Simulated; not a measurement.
# La3Se4Te2, r2SCAN: a self-consistent calculation at fixed positions

Program: an electronic-structure code (development build), plane waves with its own PAW datasets. The cell is a crystal's, with a point defect. It was generated, and needn't be a real material.

## Input

Lengths are in Å, energies in eV and positions fractional. Keys for the starting density, mixing and convergence are left out.

```yaml
crystal:
  lattice:
    - [7.094966, 4.106442, 0.177488]
    - [-2.347254, 4.075724, -0.00113]
    - [4.870172, 0.099243, 8.215246]
  atoms:
    - { symbol: La, position: [0.540317, 0.137379, 0.258953] }
    - { symbol: La, position: [0.459056, 0.830218, 0.731631] }
    - { symbol: La, position: [0.973996, 0.385695, 0.73156] }
    - { symbol: Se, position: [0.341194, 0.318593, 0.645907] }
    - { symbol: Se, position: [0.858915, 0.841326, 0.643411] }
    - { symbol: Se, position: [0.150922, 0.185141, 0.357775] }
    - { symbol: Se, position: [0.645747, 0.694074, 0.368559] }
    - { symbol: Te, position: [0.988005, 0.96929, 0.002998] }
    - { symbol: Te, position: [0.498402, 0.502127, 0.995529] }
kpoints:
  mp_grid: { grid: [3, 4, 3], shift: [0.0, 0.0, 0.5] }
magnetization:
  spin_polarized: false
scf:
  occupations: { method: fermi_dirac }
  lower_state_search: "off"
hamiltonian:
  pseudopotentials: { kind: paw }
  xc: r2scan
total_charge: -1
basis:
  ecutwfc: 500
```

## Result

- Free energy: -54702.2544 eV per cell, -6078.0283 eV per atom (its zero depends on the PAW datasets)
- Energy extrapolated to zero smearing: -54702.1322 eV per cell
- Valence electrons: 130
- k-points at the start of the run: 19
- Spin: not polarised

Electrons near each atom are the smooth valence density's integral over a sphere (radii in Å: La 1.40, Se 1.40, Te 1.40). The spheres may overlap, only waves up to 11 Å⁻¹ are summed, and the values aren't ionic charges.

| Atom | Electrons |
|---|---|
| La 1 | 8.21 |
| La 2 | 8.22 |
| La 3 | 8.27 |
| Se 4 | 15.35 |
| Se 5 | 15.13 |
| Se 6 | 14.93 |
| Se 7 | 15.17 |
| Te 8 | 14.13 |
| Te 9 | 14.13 |

Long-wave Fourier components of the smooth valence density, as its integral over the cell times exp(-iG·r), in electrons:

| h k l | d, Å | Re | Im |
|---|---|---|---|
| 0 0 1 | 8.120 | -11.5 | 10.1 |
| 1 0 1 | 7.443 | 3.46 | 9.96 |
| 1 0 0 | 7.192 | -7.35 | 1.08 |
| 1 0 2 | 4.608 | 4.09 | -1.96 |
| 0 1 -1 | 4.518 | 4.28 | 8.41 |
| 0 1 0 | 4.517 | 4.54 | -1.65 |
| 1 0 -1 | 4.430 | -2.18 | -5.81 |
| 2 0 1 | 4.096 | -14.2 | 7.80 |
| 1 1 0 | 4.083 | -9.28 | -0.77 |
| 1 -1 1 | 4.075 | -10.6 | -6.95 |
| 0 0 2 | 4.060 | -4.25 | -1.28 |
| 2 0 2 | 3.722 | 58.2 | -3.28 |
| 1 1 1 | 3.678 | 17.9 | 3.18 |
| 1 -1 2 | 3.674 | 17.4 | -3.16 |

This state isn't known to be the ground state.
